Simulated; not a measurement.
# Ga2CdS4, r2SCAN: a self-consistent calculation at fixed positions

Program: an electronic-structure code (development build), plane waves with its own PAW datasets. The cell matches entry 1537372 of the Crystallography Open Database, at 1.003 times its volume per atom.

## Input

Lengths are in Å, energies in eV and positions fractional. Keys for the starting density, mixing and convergence are left out.

```yaml
crystal:
  lattice:
    - [0.0, 5.582403, 0.0]
    - [5.582403, 0.0, 0.0]
    - [2.791201, 2.791201, -5.042784]
  atoms:
    - { symbol: Ga, position: [0.5, 0.5, 0.0] }
    - { symbol: Ga, position: [0.75, 0.25, 0.5] }
    - { symbol: Cd, position: [0.0, 0.0, 0.0] }
    - { symbol: S, position: [0.4, 0.41, 0.72] }
    - { symbol: S, position: [0.59, 0.12, 0.28] }
    - { symbol: S, position: [0.88, 0.87, 0.72] }
    - { symbol: S, position: [0.13, 0.6, 0.28] }
kpoints:
  mp_grid: { grid: [4, 4, 4], shift: [0.0, 0.0, 0.5] }
magnetization:
  spin_polarized: false
scf:
  occupations: { method: fermi_dirac, width: 0.0137 }
  lower_state_search: "off"
hamiltonian:
  pseudopotentials: { kind: paw }
  xc: r2scan
total_charge: -2
basis:
  ecutwfc: 500
```

## Result

- Free energy: -19459.7321 eV per cell, -2779.9617 eV per atom (its zero depends on the PAW datasets)
- Energy extrapolated to zero smearing: -19459.7307 eV per cell
- Valence electrons: 72
- k-points at the start of the run: 12
- Spin: not polarised

Electrons near each atom are the smooth valence density's integral over a sphere (radii in Å: Ga 1.40, Cd 1.40, S 1.32). The spheres may overlap, only waves up to 11 Å⁻¹ are summed, and the values aren't ionic charges.

| Atom | Electrons |
|---|---|
| Ga 1 | 12.43 |
| Ga 2 | 12.47 |
| Cd 3 | 18.94 |
| S 4 | 5.52 |
| S 5 | 5.52 |
| S 6 | 5.52 |
| S 7 | 5.52 |

Long-wave Fourier components of the smooth valence density, as its integral over the cell times exp(-iG·r), in electrons:

| h k l | d, Å | Re | Im |
|---|---|---|---|
| 0 0 1 | 5.043 | 13.6 | 0.00 |
| 0 1 0 | 4.884 | 4.77 | -10.5 |
| 0 1 1 | 4.884 | 4.77 | 10.5 |
| 1 0 0 | 4.884 | 4.77 | 10.5 |
| 1 0 1 | 4.884 | 4.77 | -10.5 |
| 1 1 1 | 3.947 | 15.7 | 0.00 |
| 1 -1 0 | 3.947 | 15.7 | 0.00 |
| 1 1 0 | 3.108 | 32.2 | 11.1 |
| 1 1 2 | 3.108 | 32.2 | -11.1 |
| 1 -1 1 | 3.108 | 32.2 | 11.1 |
| 1 -1 -1 | 3.108 | 32.2 | -11.1 |
| 0 1 2 | 2.880 | 5.02 | -8.91 |
| 0 1 -1 | 2.880 | 5.02 | 8.91 |
| 1 0 2 | 2.880 | 5.02 | 8.91 |

This state isn't known to be the ground state.
